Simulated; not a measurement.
# Ti2Ge2Cu2, a composed functional: a self-consistent calculation at fixed positions

Program: an electronic-structure code (development build), plane waves with its own PAW datasets. The cell is a known structure type with other elements put in, then strained and with its atoms displaced. It was generated, and needn't be a real material.

## Input

Lengths are in Å, energies in eV and positions fractional. Keys for the starting density, mixing and convergence are left out.

```yaml
crystal:
  lattice:
    - [3.588949, -0.011595, 0.007819]
    - [-0.011595, 3.636568, 0.007052]
    - [0.01478, 0.013331, 6.782893]
  atoms:
    - { symbol: Ti, position: [0.730494, 0.22492, 0.006171] }
    - { symbol: Ti, position: [0.241013, 0.750969, 0.001516] }
    - { symbol: Ge, position: [0.205235, 0.243407, 0.250271] }
    - { symbol: Ge, position: [0.759173, 0.753937, 0.762084] }
    - { symbol: Cu, position: [0.255489, 0.260747, 0.6445] }
    - { symbol: Cu, position: [0.766406, 0.760301, 0.342357] }
kpoints:
  mp_grid: { grid: [5, 5, 3], shift: [0.0, 0.0, 0.0] }
magnetization:
  spin_polarized: false
scf:
  occupations: { method: tetrahedron }
  lower_state_search: "off"
hamiltonian:
  pseudopotentials: { kind: paw }
  xc: { exchange: slater, correlation: vwn5 }
basis:
  ecutwfc: 420
```

## Result

- Free energy: -26444.1994 eV per cell, -4407.3666 eV per atom (its zero depends on the PAW datasets)
- Valence electrons: 90
- k-points at the start of the run: 38
- Spin: not polarised

Electrons near each atom are the smooth valence density's integral over a sphere (radii in Å: Ti 1.40, Ge 1.40, Cu 1.40). The spheres may overlap, only waves up to 11 Å⁻¹ are summed, and the values aren't ionic charges.

| Atom | Electrons |
|---|---|
| Ti 1 | 11.66 |
| Ti 2 | 11.66 |
| Ge 3 | 13.44 |
| Ge 4 | 13.40 |
| Cu 5 | 18.43 |
| Cu 6 | 18.50 |

Long-wave Fourier components of the smooth valence density, as its integral over the cell times exp(-iG·r), in electrons:

| h k l | d, Å | Re | Im |
|---|---|---|---|
| 0 0 1 | 6.783 | 1.60 | -1.42 |
| 0 1 0 | 3.636 | 2.07 | 0.11 |
| 1 0 0 | 3.589 | 4.12 | 0.27 |
| 0 0 2 | 3.391 | -14.3 | 0.01 |
| 0 1 1 | 3.210 | 5.39 | 0.08 |
| 0 1 -1 | 3.200 | -2.61 | 3.73 |
| 1 0 1 | 3.178 | 3.86 | -2.09 |
| 1 0 -1 | 3.167 | -5.82 | 5.65 |
| 1 -1 0 | 2.563 | 31.4 | 1.56 |
| 1 1 0 | 2.546 | -31.0 | 3.64 |
| 0 1 2 | 2.485 | -26.2 | -0.25 |
| 0 1 -2 | 2.475 | 26.8 | -3.49 |
| 1 0 2 | 2.470 | -29.4 | -0.49 |
| 1 0 -2 | 2.460 | 21.9 | -4.12 |

This state isn't known to be the ground state.
